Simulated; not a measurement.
# B4Tb2, PBE: a self-consistent calculation at fixed positions

Program: an electronic-structure code (development build), plane waves with its own PAW datasets. The cell is strained, with displaced atoms. It was generated, and needn't be a real material.

## Input

Lengths are in Å, energies in eV and positions fractional. Keys for the starting density, mixing and convergence are left out.

```yaml
crystal:
  lattice:
    - [3.31122, 0.019917, -3.968231]
    - [-1.647688, 2.840887, -0.007906]
    - [3.301343, -0.007325, 3.959859]
  atoms:
    - { symbol: B, position: [0.433656, 0.656227, 0.925257] }
    - { symbol: B, position: [0.929635, 0.696138, 0.432919] }
    - { symbol: B, position: [0.102464, 0.349284, 0.611633] }
    - { symbol: B, position: [0.575313, 0.293659, 0.071908] }
    - { symbol: Tb, position: [0.008604, 0.001075, 0.997377] }
    - { symbol: Tb, position: [0.517873, 0.008092, 0.508637] }
kpoints:
  mp_grid: { grid: [4, 6, 4], shift: [0.5, 0.0, 0.5] }
magnetization:
  spin_polarized: false
scf:
  occupations: { method: fermi_dirac }
  lower_state_search: "off"
hamiltonian:
  pseudopotentials: { kind: paw }
  xc: pbe
basis:
  ecutwfc: 420
```

## Result

- Free energy: -20503.6678 eV per cell, -3417.2780 eV per atom (its zero depends on the PAW datasets)
- Energy extrapolated to zero smearing: -20502.9788 eV per cell
- Valence electrons: 50
- k-points at the start of the run: 48
- Spin: not polarised

Electrons near each atom are the smooth valence density's integral over a sphere (radii in Å: B 1.15, Tb 1.40). The spheres may overlap, only waves up to 11 Å⁻¹ are summed, and the values aren't ionic charges.

| Atom | Electrons |
|---|---|
| B 1 | 3.02 |
| B 2 | 2.81 |
| B 3 | 2.92 |
| B 4 | 2.91 |
| Tb 5 | 17.06 |
| Tb 6 | 17.05 |

Long-wave Fourier components of the smooth valence density, as the integral over the cell of the density times exp(-iG·r), in electrons:

| h k l | d, Å | Re | Im |
|---|---|---|---|
| 1 0 0 | 4.655 | -0.15 | 0.61 |
| 0 0 1 | 4.630 | 0.28 | 1.65 |
| 1 0 -1 | 3.964 | 20.0 | -1.82 |
| 0 1 -1 | 3.039 | -0.16 | -0.28 |
| 1 -1 0 | 3.029 | 0.16 | 0.20 |
| 1 0 1 | 2.863 | 19.4 | -1.96 |
| 1 -1 1 | 2.854 | 19.6 | -1.26 |
| 0 1 0 | 2.844 | 20.0 | -0.65 |
| 2 0 -1 | 2.405 | 0.17 | 0.43 |
| 1 0 -2 | 2.394 | -0.18 | -0.42 |
| 2 0 0 | 2.327 | 19.9 | -3.24 |
| 1 1 -1 | 2.318 | 19.6 | -1.68 |
| 0 1 -2 | 2.317 | 20.0 | 0.43 |
| 0 0 2 | 2.315 | 19.9 | -0.88 |

This state isn't known to be the ground state. Spin polarisation was switched off, and a magnetic state may lie much lower.
